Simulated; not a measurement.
# Ru4Hf2, PBE: a self-consistent calculation at fixed positions

Program: an electronic-structure code (development build), plane waves with its own PAW datasets. The cell is a known structure type with other elements put in, at an estimated volume. It was generated, and needn't be a real material.

## Input

Lengths are in Å, energies in eV and positions fractional. Keys for the starting density, mixing and convergence are left out.

```yaml
crystal:
  lattice:
    - [0.0, 3.609829, 3.609829]
    - [3.609829, 0.0, 3.609829]
    - [3.609829, 3.609829, 0.0]
  atoms:
    - { symbol: Ru, position: [0.625, 0.625, 0.625] }
    - { symbol: Ru, position: [0.125, 0.625, 0.625] }
    - { symbol: Ru, position: [0.625, 0.625, 0.125] }
    - { symbol: Ru, position: [0.625, 0.125, 0.625] }
    - { symbol: Hf, position: [0.0, 0.0, 0.0] }
    - { symbol: Hf, position: [0.25, 0.25, 0.25] }
kpoints:
  mp_grid: { grid: [4, 4, 4], shift: [0.0, 0.0, 0.0] }
magnetization:
  spin_polarized: false
scf:
  occupations: { method: tetrahedron }
  lower_state_search: "off"
hamiltonian:
  pseudopotentials: { kind: paw }
  xc: pbe
basis:
  ecutwfc: 420
```

## Result

- Free energy: -54959.2682 eV per cell, -9159.8780 eV per atom (its zero depends on the PAW datasets)
- Valence electrons: 116
- k-points at the start of the run: 8
- Spin: not polarised

Electrons near each atom are the smooth valence density's integral over a sphere (radii in Å: Ru 1.40, Hf 1.40). The spheres may overlap, only waves up to 11 Å⁻¹ are summed, and the values aren't ionic charges.

| Atom | Electrons |
|---|---|
| Ru 1 | 15.56 |
| Ru 2 | 15.56 |
| Ru 3 | 15.56 |
| Ru 4 | 15.56 |
| Hf 5 | 24.04 |
| Hf 6 | 24.04 |

Long-wave Fourier components of the smooth valence density, as its integral over the cell times exp(-iG·r), in electrons:

| h k l | d, Å | Re | Im |
|---|---|---|---|
| 0 0 1 | 4.168 | 3.47 | -3.47 |
| 0 1 0 | 4.168 | 3.47 | -3.47 |
| 1 0 0 | 4.168 | 3.47 | -3.47 |
| 1 1 1 | 4.168 | 3.47 | 3.47 |
| 0 1 -1 | 2.553 | 30.7 | 0.00 |
| 1 0 -1 | 2.553 | 30.7 | 0.00 |
| 1 1 2 | 2.553 | 30.7 | 0.00 |
| 1 2 1 | 2.553 | 30.7 | 0.00 |
| 1 -1 0 | 2.553 | 30.7 | 0.00 |
| 2 1 1 | 2.553 | 30.7 | 0.00 |
| 0 1 2 | 2.177 | 22.6 | 22.6 |
| 0 2 1 | 2.177 | 22.6 | 22.6 |
| 1 0 2 | 2.177 | 22.6 | 22.6 |
| 1 1 -1 | 2.177 | 22.6 | -22.6 |

This state isn't known to be the ground state.
